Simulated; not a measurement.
# Sr2O6NH3GdF2Rb, r2SCAN: a self-consistent calculation at fixed positions

Program: an electronic-structure code (development build), plane waves with its own PAW datasets. The cell is a stack of two films. It was generated, and needn't be a real material.

## Input

Lengths are in Å, energies in eV and positions fractional. Keys for the starting density, mixing and convergence are left out.

```yaml
crystal:
  lattice:
    - [3.669878, 0.002835, 0.049337]
    - [0.005714, 7.384628, 0.04188]
    - [0.116166, 0.048932, 8.61504]
  atoms:
    - { symbol: Sr, position: [0.537821, 0.486476, 0.164191] }
    - { symbol: Sr, position: [0.548853, 0.494244, 0.572008] }
    - { symbol: O, position: [0.537317, 0.082223, 0.486701] }
    - { symbol: O, position: [0.527922, 0.077176, 0.252945] }
    - { symbol: O, position: [0.545141, 0.79399, 0.371418] }
    - { symbol: "N", position: [0.540745, 0.989004, 0.372691] }
    - { symbol: O, position: [0.046646, 0.441549, 0.372712] }
    - { symbol: O, position: [0.034998, 0.757782, 0.092545] }
    - { symbol: O, position: [0.032081, 0.254754, 0.037872] }
    - { symbol: H, position: [0.04156, 0.299406, 0.374513] }
    - { symbol: H, position: [0.051065, 0.833599, 0.184099] }
    - { symbol: H, position: [0.026805, 0.835865, 0.570374] }
    - { symbol: Gd, position: [0.89356, 0.78537, 0.816676] }
    - { symbol: F, position: [0.398768, 0.968142, 0.770022] }
    - { symbol: F, position: [0.402103, 0.605756, 0.852872] }
    - { symbol: Rb, position: [0.907202, 0.290062, 0.813893] }
kpoints:
  mp_grid: { grid: [5, 3, 2], shift: [0.5, 0.0, 0.0] }
magnetization:
  spin_polarized: false
scf:
  occupations: { method: fermi_dirac }
  lower_state_search: standard
hamiltonian:
  pseudopotentials: { kind: paw }
  xc: r2scan
basis:
  ecutwfc: 500
```

## Result

- Free energy: -25191.3351 eV per cell, -1574.4584 eV per atom (its zero depends on the PAW datasets)
- Energy extrapolated to zero smearing: -25191.2083 eV per cell
- Valence electrons: 105
- k-points at the start of the run: 16
- Spin: not polarised

Electrons near each atom are the smooth valence density's integral over a sphere (radii in Å: Sr 1.40, O 0.95, N 1.02, H 0.66, Gd 1.40, F 0.96, Rb 1.40). The spheres may overlap, only waves up to 11 Å⁻¹ are summed, and the values aren't ionic charges.

| Atom | Electrons |
|---|---|
| Sr 1 | 7.99 |
| Sr 2 | 8.05 |
| O 3 | 6.10 |
| O 4 | 6.04 |
| O 5 | 5.67 |
| N 6 | 6.55 |
| O 7 | 5.79 |
| O 8 | 5.81 |
| O 9 | 5.57 |
| H 10 | 0.86 |
| H 11 | 1.02 |
| H 12 | 0.59 |
| Gd 13 | 15.84 |
| F 14 | 6.73 |
| F 15 | 6.77 |
| Rb 16 | 7.81 |

Long-wave Fourier components of the smooth valence density, as its integral over the cell times exp(-iG·r), in electrons:

| h k l | d, Å | Re | Im |
|---|---|---|---|
| 0 0 1 | 8.612 | 3.80 | 7.00 |
| 0 1 0 | 7.384 | -2.12 | 11.8 |
| 0 1 1 | 5.637 | -14.7 | 6.44 |
| 0 1 -1 | 5.575 | 6.78 | 3.89 |
| 0 0 2 | 4.306 | -13.2 | 17.9 |
| 0 1 2 | 3.738 | -14.7 | -1.89 |
| 0 1 -2 | 3.702 | 2.25 | -16.6 |
| 0 2 0 | 3.692 | -0.67 | 6.31 |
| 1 0 0 | 3.669 | -7.65 | 6.53 |
| 1 0 1 | 3.409 | 16.1 | 5.99 |
| 0 2 1 | 3.407 | -22.1 | -9.97 |
| 0 2 -1 | 3.380 | -16.0 | 9.39 |
| 1 0 -1 | 3.343 | 19.9 | -11.3 |
| 1 1 0 | 3.287 | -8.32 | 1.91 |

This state isn't known to be the ground state.
